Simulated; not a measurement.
# CaMg2As2, a composed functional: a self-consistent calculation at fixed positions

Program: an electronic-structure code (development build), plane waves with its own PAW datasets. The cell matches entry 7221199 of the Crystallography Open Database, at 0.977 times its volume per atom.

## Input

Lengths are in Å, energies in eV and positions fractional. Keys for the starting density, mixing and convergence are left out.

```yaml
crystal:
  lattice:
    - [2.153337, 3.729689, 0.0]
    - [-2.153337, 3.729689, 0.0]
    - [0.0, 0.0, 7.075251]
  atoms:
    - { symbol: Ca, position: [0.0, 0.0, 0.0] }
    - { symbol: Mg, position: [0.3333, 0.3334, 0.6342] }
    - { symbol: Mg, position: [0.6667, 0.6666, 0.3658] }
    - { symbol: As, position: [0.3333, 0.3334, 0.2507] }
    - { symbol: As, position: [0.6667, 0.6666, 0.7493] }
kpoints:
  mp_grid: { grid: [5, 5, 3], shift: [0.0, 0.0, 0.0] }
magnetization:
  spin_polarized: false
scf:
  occupations: { method: gaussian, width: 0.0381 }
  lower_state_search: "off"
hamiltonian:
  pseudopotentials: { kind: paw }
  xc: { exchange: { b88: 0.41, rpbe: 0.59 }, correlation: pbesol }
basis:
  ecutwfc: 420
```

## Result

- Free energy: -15426.4407 eV per cell, -3085.2881 eV per atom (its zero depends on the PAW datasets)
- Energy extrapolated to zero smearing: -15426.4407 eV per cell
- Valence electrons: 60
- k-points at the start of the run: 24
- Spin: not polarised

Electrons near each atom are the smooth valence density's integral over a sphere (radii in Å: Ca 1.40, Mg 1.40, As 1.40). The spheres may overlap, only waves up to 11 Å⁻¹ are summed, and the values aren't ionic charges.

| Atom | Electrons |
|---|---|
| Ca 1 | 8.43 |
| Mg 2 | 9.06 |
| Mg 3 | 9.06 |
| As 4 | 14.28 |
| As 5 | 14.28 |

Long-wave Fourier components of the smooth valence density, as its integral over the cell times exp(-iG·r), in electrons:

| h k l | d, Å | Re | Im |
|---|---|---|---|
| 0 0 1 | 7.075 | -3.61 | 0.00 |
| 0 1 0 | 3.730 | -12.7 | 0.00 |
| 1 0 0 | 3.730 | -12.7 | 0.00 |
| 1 1 0 | 3.730 | -12.7 | 0.00 |
| 0 0 2 | 3.538 | -17.9 | 0.00 |
| 0 1 1 | 3.299 | 1.83 | 0.00 |
| 0 1 -1 | 3.299 | 20.2 | 0.00 |
| 1 0 1 | 3.299 | 1.82 | 0.00 |
| 1 0 -1 | 3.299 | 20.2 | 0.00 |
| 1 1 1 | 3.299 | 20.2 | 0.00 |
| 1 1 -1 | 3.299 | 1.82 | 0.00 |
| 0 1 2 | 2.567 | 3.43 | 0.00 |
| 0 1 -2 | 2.567 | 25.8 | 0.00 |
| 1 0 2 | 2.567 | 3.42 | 0.00 |

This state isn't known to be the ground state.
